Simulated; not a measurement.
# SmO3, BLYP: a self-consistent calculation at fixed positions

Program: an electronic-structure code (development build), plane waves with its own PAW datasets. The system is an isolated atom, molecule or cluster in a periodic box.

## Input

Lengths are in Å, energies in eV and positions fractional. Keys for the starting density, mixing and convergence are left out.

```yaml
crystal:
  lattice:
    - [14.222767, 0.0, 0.0]
    - [0.0, 14.222767, 0.0]
    - [0.0, 0.0, 14.222767]
  atoms:
    - { symbol: Sm, position: [0.5, 0.5, 0.5] }
    - { symbol: O, position: [0.639419197, 0.5, 0.55727575] }
    - { symbol: O, position: [0.430290401, 0.620740567, 0.55727575] }
    - { symbol: O, position: [0.430290401, 0.379259433, 0.55727575] }
kpoints:
  mp_grid: { grid: [1, 1, 1], shift: [0.0, 0.0, 0.0] }
magnetization:
  spin_polarized: false
scf:
  occupations: { method: gaussian, width: 0.1228 }
  lower_state_search: "off"
hamiltonian:
  pseudopotentials: { kind: paw }
  xc: blyp
basis:
  ecutwfc: 420
```

## Result

- Free energy: -9964.1781 eV per cell, -2491.0445 eV per atom (its zero depends on the PAW datasets)
- Energy extrapolated to zero smearing: -9964.0965 eV per cell
- Valence electrons: 34
- k-points at the start of the run: 1
- Spin: not polarised

Electrons near each atom are the smooth valence density's integral over a sphere (radii in Å: Sm 1.40, O 0.95). The spheres may overlap, only waves up to 11 Å⁻¹ are summed, and the values aren't ionic charges.

| Atom | Electrons |
|---|---|
| Sm 1 | 13.84 |
| O 2 | 5.34 |
| O 3 | 5.34 |
| O 4 | 5.34 |

Long-wave Fourier components of the smooth valence density, as its integral over the cell times exp(-iG·r), in electrons:

| h k l | d, Å | Re | Im |
|---|---|---|---|
| 0 0 1 | 14.223 | -32.1 | 6.73 |
| 0 1 0 | 14.223 | -29.8 | 0.00 |
| 1 0 0 | 14.223 | -29.8 | -0.51 |
| 0 1 1 | 10.057 | 28.2 | -5.41 |
| 0 1 -1 | 10.057 | 28.2 | 5.41 |
| 1 0 1 | 10.057 | 28.3 | -4.94 |
| 1 0 -1 | 10.057 | 28.0 | 5.88 |
| 1 1 0 | 10.057 | 26.0 | -0.95 |
| 1 -1 0 | 10.057 | 26.0 | -0.95 |
| 1 1 1 | 8.211 | -24.4 | 5.12 |
| 1 1 -1 | 8.211 | -25.0 | -3.38 |
| 1 -1 1 | 8.211 | -24.4 | 5.12 |
| 1 -1 -1 | 8.211 | -25.0 | -3.38 |
| 0 0 2 | 7.111 | 26.8 | -11.9 |

This state isn't known to be the ground state.
